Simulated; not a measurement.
# CdPtC6N6, r2SCAN: a self-consistent calculation at fixed positions

Program: an electronic-structure code (development build), plane waves with its own PAW datasets. The cell is strained, with displaced atoms. It was generated, and needn't be a real material.

## Input

Lengths are in Å, energies in eV and positions fractional. Keys for the starting density, mixing and convergence are left out.

```yaml
crystal:
  lattice:
    - [0.04961797, 5.54757499, 5.48367516]
    - [5.62223258, 0.00106983, 5.53222329]
    - [5.5404778, 5.51436835, 0.08282461]
  atoms:
    - { symbol: Cd, position: [0.4991861, 0.49681276, 0.49950301] }
    - { symbol: Pt, position: [0.00124059, 0.00548088, 0.99897837] }
    - { symbol: C, position: [0.1872025, 0.18756794, 0.81218064] }
    - { symbol: C, position: [0.81474465, 0.82245545, 0.17563134] }
    - { symbol: C, position: [0.81051297, 0.1864292, 0.18483978] }
    - { symbol: C, position: [0.19134085, 0.80999771, 0.80989043] }
    - { symbol: C, position: [0.18270857, 0.81880327, 0.17979164] }
    - { symbol: C, position: [0.80805245, 0.18534364, 0.81892286] }
    - { symbol: "N", position: [0.28600847, 0.2895827, 0.71483489] }
    - { symbol: "N", position: [0.71122869, 0.71773347, 0.28513666] }
    - { symbol: "N", position: [0.70877516, 0.28509777, 0.28680392] }
    - { symbol: "N", position: [0.28505444, 0.71119963, 0.71480755] }
    - { symbol: "N", position: [0.27938349, 0.71455773, 0.28777661] }
    - { symbol: "N", position: [0.71441833, 0.28498518, 0.71814297] }
kpoints:
  mp_grid: { grid: [3, 3, 3], shift: [0.0, 0.0, 0.5] }
magnetization:
  spin_polarized: false
scf:
  occupations: { method: fermi_dirac }
  lower_state_search: "off"
hamiltonian:
  pseudopotentials: { kind: paw }
  xc: r2scan
basis:
  ecutwfc: 500
```

## Result

- Free energy: -24618.0544 eV per cell, -1758.4325 eV per atom (its zero depends on the PAW datasets)
- Energy extrapolated to zero smearing: -24618.0544 eV per cell
- Valence electrons: 92
- k-points at the start of the run: 14
- Spin: not polarised

Electrons near each atom are the smooth valence density's integral over a sphere (radii in Å: Cd 1.40, Pt 1.40, C 1.06, N 1.02). The spheres may overlap, only waves up to 11 Å⁻¹ are summed, and the values aren't ionic charges.

| Atom | Electrons |
|---|---|
| Cd 1 | 18.54 |
| Pt 2 | 17.64 |
| C 3 | 4.93 |
| C 4 | 4.75 |
| C 5 | 4.83 |
| C 6 | 4.93 |
| C 7 | 4.79 |
| C 8 | 4.99 |
| N 9 | 5.49 |
| N 10 | 5.37 |
| N 11 | 5.43 |
| N 12 | 5.53 |
| N 13 | 5.38 |
| N 14 | 5.54 |

Long-wave Fourier components of the smooth valence density, as its integral over the cell times exp(-iG·r), in electrons:

| h k l | d, Å | Re | Im |
|---|---|---|---|
| 1 1 1 | 6.423 | -0.06 | -0.96 |
| 0 1 0 | 6.420 | -0.13 | -0.97 |
| 1 0 0 | 6.345 | -0.53 | -0.28 |
| 0 0 1 | 6.295 | 0.14 | 0.28 |
| 0 1 1 | 5.555 | 51.0 | -0.59 |
| 1 0 1 | 5.530 | 51.0 | 0.46 |
| 1 1 0 | 5.465 | 50.9 | 0.69 |
| 1 2 1 | 3.943 | 20.0 | -0.12 |
| 1 -1 0 | 3.931 | 19.8 | 0.23 |
| 1 1 2 | 3.908 | 19.9 | -0.07 |
| 2 1 1 | 3.900 | 19.8 | 0.11 |
| 0 1 -1 | 3.875 | 20.2 | 0.17 |
| 1 0 -1 | 3.850 | 19.8 | 0.30 |
| 0 2 1 | 3.369 | -1.80 | -1.51 |

This state isn't known to be the ground state.
